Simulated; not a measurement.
# PdLi2B2, ωPBEh: a self-consistent calculation at fixed positions

Program: an electronic-structure code (development build), plane waves with its own PAW datasets. The cell is a known structure type with other elements put in, then strained and with its atoms displaced. It was generated, and needn't be a real material.

## Input

Lengths are in Å, energies in eV and positions fractional. Keys for the starting density, mixing and convergence are left out.

```yaml
crystal:
  lattice:
    - [-0.010955, 3.045694, 0.099637]
    - [3.828414, -0.013772, -0.029993]
    - [1.946237, 1.359322, -4.537611]
  atoms:
    - { symbol: Pd, position: [0.012159, 0.990828, 0.9966], spin: 1.0 }
    - { symbol: Li, position: [0.247067, 0.296862, 0.477315] }
    - { symbol: Li, position: [0.653985, 0.696386, 0.527554] }
    - { symbol: B, position: [0.665163, 0.163248, 0.702992] }
    - { symbol: B, position: [0.386577, 0.844203, 0.269271] }
kpoints:
  mp_grid: { grid: [4, 3, 2], shift: [0, 0, 0] }
magnetization:
  spin_polarized: true
scf:
  occupations: { method: fermi_dirac }
hamiltonian:
  pseudopotentials: { kind: paw }
  xc: wpbeh
basis:
  ecutwfc: 420
```

## Result

The hybrid ran on the mesh above. Its free energy and density were then corrected to a 6×5×4 mesh, by adding the change that a PBE run showed between the two meshes.

- Free energy: -7688.1950 eV per cell, -1537.6390 eV per atom (its zero depends on the PAW datasets)
- Valence electrons: 30
- k-points at the start of the run: 14
- Spin: collinear, with every site's spin moment under 0.01 μB

Electrons near each atom are the smooth valence density's integral over a sphere (radii in Å: Pd 1.40, Li 1.40, B 1.15). The spheres may overlap, only waves up to 11 Å⁻¹ are summed, and the values aren't ionic charges.

| Atom | Electrons |
|---|---|
| Pd 1 | 18.03 |
| Li 2 | 4.18 |
| Li 3 | 4.13 |
| B 4 | 2.97 |
| B 5 | 3.07 |

Long-wave Fourier components of the smooth valence density, as its integral over the cell times exp(-iG·r), in electrons:

| h k l | d, Å | Re | Im |
|---|---|---|---|
| 0 0 1 | 4.564 | 9.09 | 0.30 |
| 0 1 1 | 3.550 | 16.1 | 1.20 |
| 0 1 0 | 3.511 | 13.3 | 0.66 |
| 1 0 0 | 2.944 | 8.83 | -0.90 |
| 1 0 1 | 2.829 | 10.2 | -0.31 |
| 0 1 2 | 2.401 | 7.69 | 0.68 |
| 1 -1 0 | 2.388 | 10.7 | -0.06 |
| 1 1 1 | 2.373 | 10.4 | 1.11 |
| 0 1 -1 | 2.364 | 9.09 | 0.58 |
| 0 0 2 | 2.282 | 10.7 | 0.07 |
| 1 0 -1 | 2.227 | 10.9 | -0.73 |
| 1 -1 -1 | 2.172 | 5.30 | -2.23 |
| 1 1 0 | 2.143 | 6.15 | -1.07 |
| 1 0 2 | 2.082 | 8.67 | -0.28 |

This state isn't known to be the ground state.
